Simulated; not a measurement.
# ZrSe, PBE: a self-consistent calculation at fixed positions

Program: an electronic-structure code (development build), plane waves with its own PAW datasets. The cell is a known structure type with other elements put in, then strained and with its atoms displaced. It was generated, and needn't be a real material.

## Input

Lengths are in Å, energies in eV and positions fractional. Keys for the starting density, mixing and convergence are left out.

```yaml
crystal:
  lattice:
    - [-0.005301, 2.899904, 2.881456]
    - [2.906466, -0.057619, 2.933773]
    - [2.901459, 2.947214, -0.052612]
  atoms:
    - { symbol: Zr, position: [0.925997, 0.959466, 0.071579] }
    - { symbol: Se, position: [0.537414, 0.556803, 0.443085] }
kpoints:
  mp_grid: { grid: [5, 5, 5], shift: [0.0, 0.5, 0.0] }
magnetization:
  spin_polarized: false
scf:
  occupations: { method: fermi_dirac }
  lower_state_search: "off"
hamiltonian:
  pseudopotentials: { kind: paw }
  xc: pbe
basis:
  ecutwfc: 420
```

## Result

- Free energy: -9653.7874 eV per cell, -4826.8937 eV per atom (its zero depends on the PAW datasets)
- Energy extrapolated to zero smearing: -9653.7566 eV per cell
- Valence electrons: 28
- k-points at the start of the run: 63
- Spin: not polarised

Electrons near each atom are the smooth valence density's integral over a sphere (radii in Å: Zr 1.40, Se 1.40). The spheres may overlap, only waves up to 11 Å⁻¹ are summed, and the values aren't ionic charges.

| Atom | Electrons |
|---|---|
| Zr 1 | 10.05 |
| Se 2 | 15.26 |

Long-wave Fourier components of the smooth valence density, as its integral over the cell times exp(-iG·r), in electrons:

| h k l | d, Å | Re | Im |
|---|---|---|---|
| 0 1 0 | 3.428 | -4.50 | 5.90 |
| 0 0 1 | 3.420 | -4.95 | -7.15 |
| 1 0 0 | 3.348 | -5.42 | 5.75 |
| 1 1 1 | 3.340 | -4.96 | 4.51 |
| 1 0 1 | 2.951 | 16.5 | 1.39 |
| 1 1 0 | 2.933 | 13.1 | -2.16 |
| 0 1 1 | 2.907 | 16.2 | -1.10 |
| 0 1 -1 | 2.118 | 8.90 | -3.11 |
| 1 -1 0 | 2.074 | 11.5 | 1.71 |
| 1 1 2 | 2.067 | 11.4 | 0.37 |
| 1 0 -1 | 2.065 | 8.69 | -1.81 |
| 1 2 1 | 2.064 | 9.53 | -2.80 |
| 2 1 1 | 2.044 | 9.52 | -1.39 |
| 1 -1 1 | 1.795 | -3.67 | -3.84 |

This state isn't known to be the ground state.
